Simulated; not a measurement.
# Mg2Mo2N4, r2SCAN with spin-orbit coupling: a self-consistent calculation at fixed positions

Program: an electronic-structure code (development build), plane waves with its own PAW datasets. The cell is strained, with displaced atoms. It was generated, and needn't be a real material.

## Input

Lengths are in Å, energies in eV and positions fractional. Keys for the starting density, mixing and convergence are left out.

```yaml
crystal:
  lattice:
    - [3.011692, -0.023445, -0.087707]
    - [-1.526145, 2.467354, 0.06064]
    - [-0.317895, 0.070255, 10.421688]
  atoms:
    - { symbol: Mg, position: [0.999675, 0.007397, 0.003769] }
    - { symbol: Mg, position: [0.010018, 0.002798, 0.502517] }
    - { symbol: Mo, position: [0.331475, 0.654558, 0.748981] }
    - { symbol: Mo, position: [0.673071, 0.339201, 0.250916] }
    - { symbol: "N", position: [0.312895, 0.647885, 0.13981] }
    - { symbol: "N", position: [0.68312, 0.333474, 0.630043] }
    - { symbol: "N", position: [0.350669, 0.675401, 0.358061] }
    - { symbol: "N", position: [0.652024, 0.309017, 0.861225] }
kpoints:
  mp_grid: { grid: [7, 7, 2], shift: [0.5, 0.0, 0.0] }
magnetization:
  noncollinear: true
  spin_orbit: true
scf:
  occupations: { method: gaussian, width: 0.0215 }
hamiltonian:
  pseudopotentials: { kind: paw_fr }
  xc: r2scan
basis:
  ecutwfc: 500
```

## Result

- Free energy: -15322.6626 eV per cell, -1915.3328 eV per atom (its zero depends on the PAW datasets)
- Energy extrapolated to zero smearing: -15322.6626 eV per cell
- Valence electrons: 68
- k-points at the start of the run: 50
- Spin: spinor wavefunctions, with every site's spin moment under 0.01 μB

Electrons near each atom are the smooth valence density's integral over a sphere (radii in Å: Mg 1.40, Mo 1.40, N 1.02). The spheres may overlap, only waves up to 11 Å⁻¹ are summed, and the values aren't ionic charges.

| Atom | Electrons |
|---|---|
| Mg 1 | 9.50 |
| Mg 2 | 9.59 |
| Mo 3 | 13.45 |
| Mo 4 | 13.65 |
| N 5 | 5.18 |
| N 6 | 5.14 |
| N 7 | 5.20 |
| N 8 | 5.15 |

Long-wave Fourier components of the smooth valence density, as the integral over the cell of the density times exp(-iG·r), in electrons:

| h k l | d, Å | Re | Im |
|---|---|---|---|
| 0 0 1 | 10.407 | -0.32 | -0.34 |
| 0 0 2 | 5.204 | -7.90 | -0.79 |
| 0 0 3 | 3.469 | 0.01 | 0.59 |
| 0 0 4 | 2.602 | 14.7 | -1.85 |
| 1 -1 0 | 2.582 | 0.72 | 0.56 |
| 1 0 0 | 2.547 | 1.22 | -0.31 |
| 1 -1 -1 | 2.541 | 3.45 | 0.61 |
| 1 0 -1 | 2.499 | -3.04 | 0.01 |
| 1 -1 1 | 2.473 | -3.28 | 0.66 |
| 0 1 0 | 2.455 | 0.83 | -0.86 |
| 1 0 1 | 2.450 | 3.27 | -0.25 |
| 0 1 1 | 2.397 | -2.36 | -0.10 |
| 0 1 -1 | 2.383 | 2.47 | -0.60 |
| 1 -1 -2 | 2.368 | 18.8 | -0.33 |

This state isn't known to be the ground state.
